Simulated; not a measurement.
# Tm2Sb2, a composed functional: a self-consistent calculation at fixed positions

Program: an electronic-structure code (development build), plane waves with its own PAW datasets. The cell is a slab in vacuum. It was generated, and needn't be a real material.

## Input

Lengths are in Å, energies in eV and positions fractional. Keys for the starting density, mixing and convergence are left out.

```yaml
crystal:
  lattice:
    - [4.308513, 0.0, 0.0]
    - [2.044181, 3.748706, 0.0]
    - [0.0, 0.0, 17.11393]
  atoms:
    - { symbol: Tm, position: [0.977268, 0.096178, 0.054179] }
    - { symbol: Tm, position: [0.360739, 0.492307, 0.248676] }
    - { symbol: Sb, position: [0.732739, 0.704975, 0.14674] }
    - { symbol: Sb, position: [0.096165, 0.110211, 0.376202] }
kpoints:
  mp_grid: { grid: [5, 5, 1], shift: [0.0, 0.5, 0.0] }
magnetization:
  spin_polarized: false
scf:
  occupations: { method: fermi_dirac, width: 0.0235 }
  lower_state_search: "off"
hamiltonian:
  pseudopotentials: { kind: paw }
  xc: { exchange: { rpbe: 0.72, slater: 0.28 }, correlation: pbe }
basis:
  ecutwfc: 420
```

## Result

- Free energy: -38532.1509 eV per cell, -9633.0377 eV per atom (its zero depends on the PAW datasets)
- Energy extrapolated to zero smearing: -38532.1047 eV per cell
- Valence electrons: 76
- k-points at the start of the run: 13
- Spin: not polarised

Electrons near each atom are the smooth valence density's integral over a sphere (radii in Å: Tm 1.40, Sb 1.40). The spheres may overlap, only waves up to 11 Å⁻¹ are summed, and the values aren't ionic charges.

| Atom | Electrons |
|---|---|
| Tm 1 | 20.92 |
| Tm 2 | 20.85 |
| Sb 3 | 13.40 |
| Sb 4 | 12.90 |

Long-wave Fourier components of the smooth valence density, as its integral over the cell times exp(-iG·r), in electrons:

| h k l | d, Å | Re | Im |
|---|---|---|---|
| 0 0 1 | 17.114 | 19.8 | -52.3 |
| 0 0 2 | 8.557 | -8.40 | -13.6 |
| 0 0 3 | 5.705 | 6.74 | -11.0 |
| 0 0 4 | 4.279 | 1.37 | -11.5 |
| 1 0 0 | 3.783 | 13.7 | -6.42 |
| 0 1 0 | 3.749 | 1.95 | -7.32 |
| 1 0 1 | 3.693 | 1.05 | 13.0 |
| 1 0 -1 | 3.693 | 17.9 | 12.4 |
| 1 1 0 | 3.688 | 19.3 | -7.78 |
| 0 1 1 | 3.662 | 5.12 | 10.7 |
| 0 1 -1 | 3.662 | 6.79 | -7.94 |
| 1 1 1 | 3.605 | 8.15 | -12.6 |
| 1 1 -1 | 3.605 | 5.77 | 7.44 |
| 1 0 2 | 3.460 | 40.8 | 10.9 |

This state isn't known to be the ground state.
